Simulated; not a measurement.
# Cl8Li6Yb, PBE: a self-consistent calculation at fixed positions

Program: an electronic-structure code (development build), plane waves with its own PAW datasets. The cell is a known structure type with other elements put in, then strained and with its atoms displaced. It was generated, and needn't be a real material.

## Input

Lengths are in Å, energies in eV and positions fractional. Keys for the starting density, mixing and convergence are left out.

```yaml
crystal:
  lattice:
    - [0.072924, 5.273802, 5.125456]
    - [5.167355, 0.116022, 5.082358]
    - [5.12398, 5.187329, 0.159397]
  atoms:
    - { symbol: Cl, position: [0.734929, 0.213856, 0.29545] }
    - { symbol: Cl, position: [0.279784, 0.733629, 0.255274] }
    - { symbol: Cl, position: [0.299751, 0.738116, 0.734637] }
    - { symbol: Cl, position: [0.832468, 0.26959, 0.679394] }
    - { symbol: Cl, position: [0.27588, 0.261618, 0.754682] }
    - { symbol: Cl, position: [0.75454, 0.779432, 0.189535] }
    - { symbol: Cl, position: [0.31178, 0.181378, 0.211367] }
    - { symbol: Cl, position: [0.752019, 0.782576, 0.711338] }
    - { symbol: Li, position: [0.514899, 0.068054, 0.92702] }
    - { symbol: Li, position: [0.471722, 0.005588, 0.576525] }
    - { symbol: Li, position: [0.01381, 0.488981, 0.488712] }
    - { symbol: Li, position: [0.005691, 0.535075, 0.962807] }
    - { symbol: Li, position: [0.508014, 0.465912, 0.006131] }
    - { symbol: Li, position: [0.998079, 0.942768, 0.533484] }
    - { symbol: Yb, position: [0.990883, 0.975588, 0.027375] }
kpoints:
  mp_grid: { grid: [3, 3, 3], shift: [0.0, 0.0, 0.5] }
magnetization:
  spin_polarized: false
scf:
  occupations: { method: fermi_dirac }
  lower_state_search: "off"
hamiltonian:
  pseudopotentials: { kind: paw }
  xc: pbe
basis:
  ecutwfc: 420
```

## Result

- Free energy: -23684.4557 eV per cell, -1578.9637 eV per atom (its zero depends on the PAW datasets)
- Energy extrapolated to zero smearing: -23684.4554 eV per cell
- Valence electrons: 98
- k-points at the start of the run: 14
- Spin: not polarised

Electrons near each atom are the smooth valence density's integral over a sphere (radii in Å: Cl 1.28, Li 1.40, Yb 1.40). The spheres may overlap, only waves up to 11 Å⁻¹ are summed, and the values aren't ionic charges.

| Atom | Electrons |
|---|---|
| Cl 1 | 6.30 |
| Cl 2 | 6.27 |
| Cl 3 | 6.29 |
| Cl 4 | 6.33 |
| Cl 5 | 6.32 |
| Cl 6 | 6.42 |
| Cl 7 | 6.29 |
| Cl 8 | 6.34 |
| Li 9 | 3.23 |
| Li 10 | 3.18 |
| Li 11 | 2.99 |
| Li 12 | 2.64 |
| Li 13 | 2.60 |
| Li 14 | 3.00 |
| Yb 15 | 22.43 |

Long-wave Fourier components of the smooth valence density, as its integral over the cell times exp(-iG·r), in electrons:

| h k l | d, Å | Re | Im |
|---|---|---|---|
| 1 1 1 | 6.024 | 18.6 | 0.02 |
| 1 0 0 | 5.910 | 17.7 | 0.90 |
| 0 1 0 | 5.845 | 24.7 | 3.29 |
| 0 0 1 | 5.777 | 18.3 | -0.67 |
| 1 0 1 | 5.169 | 15.6 | -3.01 |
| 0 1 1 | 5.108 | 17.2 | -1.29 |
| 1 1 0 | 5.020 | 14.5 | 7.08 |
| 2 1 1 | 3.675 | 15.6 | 5.10 |
| 1 1 2 | 3.643 | 13.7 | 3.12 |
| 1 -1 0 | 3.624 | 13.6 | -1.05 |
| 1 2 1 | 3.622 | 13.4 | 2.62 |
| 1 0 -1 | 3.540 | 11.7 | 0.21 |
| 0 1 -1 | 3.532 | 13.6 | 7.84 |
| 2 1 2 | 3.152 | 13.6 | -2.82 |

This state isn't known to be the ground state.
